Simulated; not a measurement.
# LaHo, revPBE with spin-orbit coupling: a self-consistent calculation at fixed positions

Program: an electronic-structure code (development build), plane waves with its own PAW datasets. The cell is a known structure type with other elements put in, at an estimated volume. It was generated, and needn't be a real material.

## Input

Lengths are in Å, energies in eV and positions fractional. Keys for the starting density, mixing and convergence are left out.

```yaml
crystal:
  lattice:
    - [0.0, 3.1363712, 3.1363712]
    - [3.1363712, 0.0, 3.1363712]
    - [3.1363712, 3.1363712, 0.0]
  atoms:
    - { symbol: La, position: [0.0, 0.0, 0.0] }
    - { symbol: Ho, position: [0.5, 0.5, 0.5], spin: 4, spin_axis: [0.72952, -0.06283, -0.68107] }
kpoints:
  mp_grid: { grid: [5, 5, 5], shift: [0.0, 0.0, 0.0] }
magnetization:
  noncollinear: true
  spin_orbit: true
scf:
  occupations: { method: cold, width: 0.032 }
hamiltonian:
  pseudopotentials: { kind: paw_fr }
  xc: revpbe
basis:
  ecutwfc: 420
```

## Result

- Free energy: -17601.4363 eV per cell, -8800.7181 eV per atom (its zero depends on the PAW datasets)
- Energy extrapolated to zero smearing: -17601.4360 eV per cell
- Valence electrons: 32
- k-points at the start of the run: 63
- Spin: spinor wavefunctions
- Total spin moment of the cell: about (2.6, -0.4, -2.3) μB

Electrons near each atom are the smooth valence density's integral over a sphere (radii in Å: La 1.40, Ho 1.40). The spheres may overlap, only waves up to 11 Å⁻¹ are summed, and the values aren't ionic charges. The spin moments are the program's own, under a smooth weight round each atom that overlaps its neighbours', so an atom can show some of a neighbour's spin and they needn't add up to the total.

| Atom | Electrons | Spin moment (x, y, z), μB |
|---|---|---|
| La 1 | 8.44 | 0.03, -0.01, -0.03 |
| Ho 2 | 19.08 | 2.35, -0.40, -2.07 |

Long-wave Fourier components of the smooth valence density, as its integral over the cell times exp(-iG·r), in electrons:

| h k l | d, Å | Re | Im |
|---|---|---|---|
| 0 0 1 | 3.622 | -9.85 | 0.00 |
| 0 1 0 | 3.622 | -9.86 | 0.00 |
| 1 0 0 | 3.622 | -9.86 | 0.00 |
| 1 1 1 | 3.622 | -9.87 | 0.00 |
| 0 1 1 | 3.136 | 18.1 | 0.00 |
| 1 0 1 | 3.136 | 18.1 | 0.00 |
| 1 1 0 | 3.136 | 18.1 | 0.00 |
| 0 1 -1 | 2.218 | 12.6 | 0.00 |
| 1 0 -1 | 2.218 | 12.6 | 0.00 |
| 1 -1 0 | 2.218 | 12.6 | 0.00 |
| 1 1 2 | 2.218 | 12.6 | 0.00 |
| 1 2 1 | 2.218 | 12.6 | 0.00 |
| 2 1 1 | 2.218 | 12.6 | 0.00 |
| 1 -1 1 | 1.891 | -7.66 | 0.00 |

This state isn't known to be the ground state. An open f shell has many self-consistent states, and a run often ends in a higher one.
